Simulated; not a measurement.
# La6Sb2O6, PBE: a self-consistent calculation at fixed positions

Program: an electronic-structure code (development build), plane waves with its own PAW datasets. The cell is disordered. It was generated, and needn't be a real material.

## Input

Lengths are in Å, energies in eV and positions fractional. Keys for the starting density, mixing and convergence are left out.

```yaml
crystal:
  lattice:
    - [6.213849, 0.012333, -0.743777]
    - [-0.930225, 7.508644, 0.49661]
    - [-0.071207, -0.352712, 7.094232]
  atoms:
    - { symbol: La, position: [0.609724, 0.235522, 0.208216] }
    - { symbol: La, position: [0.066598, 0.145252, 0.981604] }
    - { symbol: La, position: [0.463769, 0.020999, 0.672579] }
    - { symbol: La, position: [0.146325, 0.338014, 0.445075] }
    - { symbol: La, position: [0.139224, 0.702908, 0.124977] }
    - { symbol: La, position: [0.681299, 0.754262, 0.357117] }
    - { symbol: Sb, position: [0.549088, 0.567763, 0.945084] }
    - { symbol: Sb, position: [0.88261, 0.580321, 0.731021] }
    - { symbol: O, position: [0.212925, 0.448171, 0.809066] }
    - { symbol: O, position: [0.851659, 0.06601, 0.528616] }
    - { symbol: O, position: [0.967866, 0.90456, 0.694227] }
    - { symbol: O, position: [0.823232, 0.258505, 0.673254] }
    - { symbol: O, position: [0.511122, 0.865891, 0.015689] }
    - { symbol: O, position: [0.088578, 0.759591, 0.537039] }
kpoints:
  mp_grid: { grid: [3, 3, 3], shift: [0.5, 0.0, 0.0] }
magnetization:
  spin_polarized: false
scf:
  occupations: { method: fermi_dirac }
  lower_state_search: "off"
hamiltonian:
  pseudopotentials: { kind: paw }
  xc: pbe
basis:
  ecutwfc: 420
```

## Result

- Free energy: -53869.8301 eV per cell, -3847.8450 eV per atom (its zero depends on the PAW datasets)
- Energy extrapolated to zero smearing: -53869.5980 eV per cell
- Valence electrons: 132
- k-points at the start of the run: 14
- Spin: not polarised

Electrons near each atom are the smooth valence density's integral over a sphere (radii in Å: La 1.40, Sb 1.40, O 0.95). The spheres may overlap, only waves up to 11 Å⁻¹ are summed, and the values aren't ionic charges.

| Atom | Electrons |
|---|---|
| La 1 | 8.25 |
| La 2 | 8.20 |
| La 3 | 8.12 |
| La 4 | 8.20 |
| La 5 | 8.24 |
| La 6 | 8.23 |
| Sb 7 | 13.13 |
| Sb 8 | 13.09 |
| O 9 | 5.52 |
| O 10 | 5.45 |
| O 11 | 5.42 |
| O 12 | 5.47 |
| O 13 | 5.50 |
| O 14 | 5.46 |

Long-wave Fourier components of the smooth valence density, as its integral over the cell times exp(-iG·r), in electrons:

| h k l | d, Å | Re | Im |
|---|---|---|---|
| 0 1 0 | 7.520 | -7.70 | 8.11 |
| 0 0 1 | 7.044 | 2.36 | 19.3 |
| 1 0 0 | 6.156 | 9.09 | 9.86 |
| 0 1 1 | 5.144 | -12.3 | -0.77 |
| 0 1 -1 | 5.138 | -9.50 | 10.3 |
| 1 -1 0 | 5.090 | 0.75 | 3.08 |
| 1 0 -1 | 4.960 | -13.7 | -19.6 |
| 1 1 0 | 4.493 | -3.75 | -0.84 |
| 1 0 1 | 4.368 | -22.1 | 6.29 |
| 1 -1 -1 | 4.351 | 1.60 | 1.97 |
| 1 1 -1 | 3.958 | 4.50 | -8.48 |
| 1 -1 1 | 3.932 | 12.1 | 1.40 |
| 0 2 0 | 3.760 | -2.97 | -12.2 |
| 1 1 1 | 3.639 | 12.6 | -18.0 |

This state isn't known to be the ground state.
